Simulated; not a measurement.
# NaCl, a composed functional: a self-consistent calculation at fixed positions

Program: an electronic-structure code (development build), plane waves with its own PAW datasets. The cell matches entry 9006373 of the Crystallography Open Database, at 0.979 times its volume per atom.

## Input

Lengths are in Å, energies in eV and positions fractional. Keys for the starting density, mixing and convergence are left out.

```yaml
crystal:
  lattice:
    - [0.0, 2.79394, 2.79394]
    - [2.79394, 0.0, 2.79394]
    - [2.79394, 2.79394, 0.0]
  atoms:
    - { symbol: Na, position: [0.0, 0.0, 0.0] }
    - { symbol: Cl, position: [0.5, 0.5, 0.5] }
kpoints:
  mp_grid: { grid: [3, 3, 3], shift: [0, 0, 0] }
magnetization:
  spin_polarized: false
scf:
  occupations: { method: fermi_dirac }
hamiltonian:
  pseudopotentials: { kind: paw }
  xc: { exchange: pbe, correlation: pbe, exx: { coeff: 0.34 } }
basis:
  ecutwfc: 420
```

## Result

The hybrid ran on the mesh above. Its free energy and density were then corrected to a 6×6×6 mesh, by adding the change that a PBE run showed between the two meshes.

- Free energy: -2571.3411 eV per cell, -1285.6706 eV per atom (its zero depends on the PAW datasets)
- Valence electrons: 16
- k-points at the start of the run: 4
- Spin: not polarised

Electrons near each atom are the smooth valence density's integral over a sphere (radii in Å: Na 1.40, Cl 1.28). The spheres may overlap, only waves up to 11 Å⁻¹ are summed, and the values aren't ionic charges.

| Atom | Electrons |
|---|---|
| Na 1 | 8.27 |
| Cl 2 | 6.28 |

Long-wave Fourier components of the smooth valence density, as its integral over the cell times exp(-iG·r), in electrons:

| h k l | d, Å | Re | Im |
|---|---|---|---|
| 0 0 1 | 3.226 | 2.91 | 0.00 |
| 0 1 0 | 3.226 | 2.91 | 0.00 |
| 1 0 0 | 3.226 | 2.91 | 0.00 |
| 1 1 1 | 3.226 | 2.91 | 0.00 |
| 0 1 1 | 2.794 | 9.66 | 0.00 |
| 1 0 1 | 2.794 | 9.66 | 0.00 |
| 1 1 0 | 2.794 | 9.66 | 0.00 |
| 0 1 -1 | 1.976 | 6.59 | 0.00 |
| 1 0 -1 | 1.976 | 6.59 | 0.00 |
| 1 1 2 | 1.976 | 6.59 | 0.00 |
| 1 2 1 | 1.976 | 6.59 | 0.00 |
| 1 -1 0 | 1.976 | 6.59 | 0.00 |
| 2 1 1 | 1.976 | 6.59 | 0.00 |
| 1 1 -1 | 1.685 | 4.01 | 0.00 |

This state isn't known to be the ground state.
